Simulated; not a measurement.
# ClAl2Ge2, a composed functional: a self-consistent calculation at fixed positions

Program: an electronic-structure code (development build), plane waves with its own PAW datasets. The cell is a known structure type with other elements put in, then strained and with its atoms displaced. It was generated, and needn't be a real material.

## Input

Lengths are in Å, energies in eV and positions fractional. Keys for the starting density, mixing and convergence are left out.

```yaml
crystal:
  lattice:
    - [4.317618, 0.007073, -0.039211]
    - [-2.152683, 3.681906, 0.026574]
    - [-0.061629, 0.012648, 6.645643]
  atoms:
    - { symbol: Cl, position: [0.995432, 0.957222, 0.012198] }
    - { symbol: Al, position: [0.402284, 0.652491, 0.645197] }
    - { symbol: Al, position: [0.673095, 0.351806, 0.347655] }
    - { symbol: Ge, position: [0.331153, 0.671226, 0.276602] }
    - { symbol: Ge, position: [0.570644, 0.254069, 0.756641] }
kpoints:
  mp_grid: { grid: [5, 5, 3], shift: [0.0, 0.0, 0.5] }
magnetization:
  spin_polarized: false
scf:
  occupations: { method: gaussian, width: 0.1388 }
  lower_state_search: "off"
hamiltonian:
  pseudopotentials: { kind: paw }
  xc:
    exchange: { pbe: { weight: 1.0, kappa: 1.187, mu: 0.1339 } }
    correlation: pbe
basis:
  ecutwfc: 420
```

## Result

- Free energy: -10618.4630 eV per cell, -2123.6926 eV per atom (its zero depends on the PAW datasets)
- Energy extrapolated to zero smearing: -10618.4468 eV per cell
- Valence electrons: 41
- k-points at the start of the run: 38
- Spin: not polarised

Electrons near each atom are the smooth valence density's integral over a sphere (radii in Å: Cl 1.28, Al 1.40, Ge 1.40). The spheres may overlap, only waves up to 11 Å⁻¹ are summed, and the values aren't ionic charges.

| Atom | Electrons |
|---|---|
| Cl 1 | 6.11 |
| Al 2 | 2.23 |
| Al 3 | 2.08 |
| Ge 4 | 13.02 |
| Ge 5 | 12.94 |

Long-wave Fourier components of the smooth valence density, as its integral over the cell times exp(-iG·r), in electrons:

| h k l | d, Å | Re | Im |
|---|---|---|---|
| 0 0 1 | 6.645 | 1.92 | -0.39 |
| 1 0 0 | 3.731 | -11.8 | -4.39 |
| 1 -1 0 | 3.720 | -6.20 | -1.65 |
| 0 1 0 | 3.685 | -2.18 | -0.04 |
| 0 0 2 | 3.322 | -16.3 | 3.63 |
| 1 0 -1 | 3.272 | 17.2 | 6.45 |
| 1 -1 -1 | 3.271 | -11.9 | -3.99 |
| 1 0 1 | 3.234 | -7.38 | -3.05 |
| 0 1 1 | 3.228 | 22.9 | 3.30 |
| 1 -1 1 | 3.221 | 21.2 | -1.54 |
| 0 1 -1 | 3.218 | -13.0 | -5.08 |
| 1 -1 -2 | 2.500 | 12.0 | 2.63 |
| 1 0 -2 | 2.498 | 12.3 | 5.78 |
| 0 1 2 | 2.472 | 4.81 | 0.36 |

This state isn't known to be the ground state.
